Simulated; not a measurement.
# DyAu, a composed functional: a self-consistent calculation at fixed positions

Program: an electronic-structure code (development build), plane waves with its own PAW datasets. The cell is a known structure type with other elements put in, at an estimated volume. It was generated, and needn't be a real material.

## Input

Lengths are in Å, energies in eV and positions fractional. Keys for the starting density, mixing and convergence are left out.

```yaml
crystal:
  lattice:
    - [3.520036, 0.0, 0.0]
    - [0.0, 3.520036, 0.0]
    - [0.0, 0.0, 3.520036]
  atoms:
    - { symbol: Dy, position: [0.0, 0.0, 0.0] }
    - { symbol: Au, position: [0.5, 0.5, 0.5] }
kpoints:
  mp_grid: { grid: [5, 5, 5], shift: [0.0, 0.0, 0.0] }
magnetization:
  spin_polarized: false
scf:
  occupations: { method: fermi_dirac }
  lower_state_search: standard
hamiltonian:
  pseudopotentials: { kind: paw }
  xc: { exchange: r2scan, correlation: pbe }
basis:
  ecutwfc: 500
```

## Result

- Free energy: -23775.2518 eV per cell, -11887.6259 eV per atom (its zero depends on the PAW datasets)
- Energy extrapolated to zero smearing: -23775.1100 eV per cell
- Valence electrons: 39
- k-points at the start of the run: 63 (the crystal's symmetry wasn't imposed)
- Spin: not polarised

Electrons near each atom are the smooth valence density's integral over a sphere (radii in Å: Dy 1.40, Au 1.40). The spheres may overlap, only waves up to 11 Å⁻¹ are summed, and the values aren't ionic charges.

| Atom | Electrons |
|---|---|
| Dy 1 | 17.86 |
| Au 2 | 17.97 |

Long-wave Fourier components of the smooth valence density, as its integral over the cell times exp(-iG·r), in electrons:

| h k l | d, Å | Re | Im |
|---|---|---|---|
| 0 0 1 | 3.520 | 0.63 | 0.00 |
| 0 1 0 | 3.520 | 0.63 | 0.00 |
| 1 0 0 | 3.520 | 0.63 | 0.00 |
| 0 1 1 | 2.489 | 20.5 | 0.00 |
| 0 1 -1 | 2.489 | 20.5 | 0.00 |
| 1 0 1 | 2.489 | 20.5 | 0.00 |
| 1 0 -1 | 2.489 | 20.5 | 0.00 |
| 1 1 0 | 2.489 | 20.5 | 0.00 |
| 1 -1 0 | 2.489 | 20.5 | 0.00 |
| 1 1 1 | 2.032 | 1.73 | 0.00 |
| 1 1 -1 | 2.032 | 1.73 | 0.00 |
| 1 -1 1 | 2.032 | 1.73 | 0.00 |
| 1 -1 -1 | 2.032 | 1.73 | 0.00 |
| 0 0 2 | 1.760 | 12.7 | 0.00 |

This state isn't known to be the ground state.
